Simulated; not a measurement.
# ErMn2Si2, PBE: a self-consistent calculation at fixed positions

Program: an electronic-structure code (development build), plane waves with its own PAW datasets. The cell is a known structure type with other elements put in, then strained and with its atoms displaced. It was generated, and needn't be a real material.

## Input

Lengths are in Å, energies in eV and positions fractional. Keys for the starting density, mixing and convergence are left out.

```yaml
crystal:
  lattice:
    - [4.167214, 0.095718, 0.042217]
    - [-2.000713, 3.523735, 0.032769]
    - [0.06945, 0.102344, 6.935015]
  atoms:
    - { symbol: Er, position: [0.021916, 0.001902, 0.010163], spin: 3.0 }
    - { symbol: Mn, position: [0.297331, 0.629164, 0.641934], spin: -4.5 }
    - { symbol: Mn, position: [0.648187, 0.337344, 0.397472], spin: 4.5 }
    - { symbol: Si, position: [0.418138, 0.702645, 0.280986] }
    - { symbol: Si, position: [0.615576, 0.300486, 0.728863] }
kpoints:
  mp_grid: { grid: [5, 5, 3], shift: [0.0, 0.0, 0.0] }
magnetization:
  spin_polarized: true
scf:
  occupations: { method: fermi_dirac }
hamiltonian:
  pseudopotentials: { kind: paw }
  xc: pbe
basis:
  ecutwfc: 420
```

## Result

- Free energy: -21156.7707 eV per cell, -4231.3541 eV per atom (its zero depends on the PAW datasets)
- Energy extrapolated to zero smearing: -21156.6576 eV per cell
- Valence electrons: 60
- k-points at the start of the run: 38
- Spin: collinear
- Total spin moment of the cell: about 2.2 μB

Electrons near each atom are the smooth valence density's integral over a sphere (radii in Å: Er 1.40, Mn 1.40, Si 1.40). The spheres may overlap, only waves up to 11 Å⁻¹ are summed, and the values aren't ionic charges. The spin moments are the program's own, from other spheres that don't overlap.

| Atom | Electrons | Spin moment, μB |
|---|---|---|
| Er 1 | 19.83 | 2.58 |
| Mn 2 | 14.33 | -3.11 |
| Mn 3 | 14.48 | 2.68 |
| Si 4 | 3.48 | -0.07 |
| Si 5 | 3.59 | 0.05 |

Long-wave Fourier components of the smooth valence density, as the integral over the cell of the density times exp(-iG·r), in electrons:

| h k l | d, Å | Re | Im |
|---|---|---|---|
| 0 0 1 | 6.932 | -0.95 | 1.22 |
| 1 0 0 | 3.670 | 2.85 | -3.67 |
| 0 1 0 | 3.568 | 1.20 | -1.67 |
| 1 -1 0 | 3.526 | 5.05 | -2.58 |
| 0 0 2 | 3.466 | 13.4 | -2.02 |
| 1 0 1 | 3.287 | 34.4 | -1.94 |
| 0 1 1 | 3.210 | 15.2 | -1.18 |
| 1 0 -1 | 3.201 | 10.7 | -3.14 |
| 1 -1 1 | 3.145 | 10.3 | -2.72 |
| 1 -1 -1 | 3.141 | 32.2 | 3.03 |
| 0 1 -1 | 3.135 | 33.1 | 5.53 |
| 1 0 2 | 2.561 | -3.10 | -2.30 |
| 0 1 2 | 2.523 | 26.6 | -3.77 |
| 1 0 -2 | 2.481 | 27.6 | 6.32 |

This state isn't known to be the ground state. An open f shell has many self-consistent states, and a run often ends in a higher one.
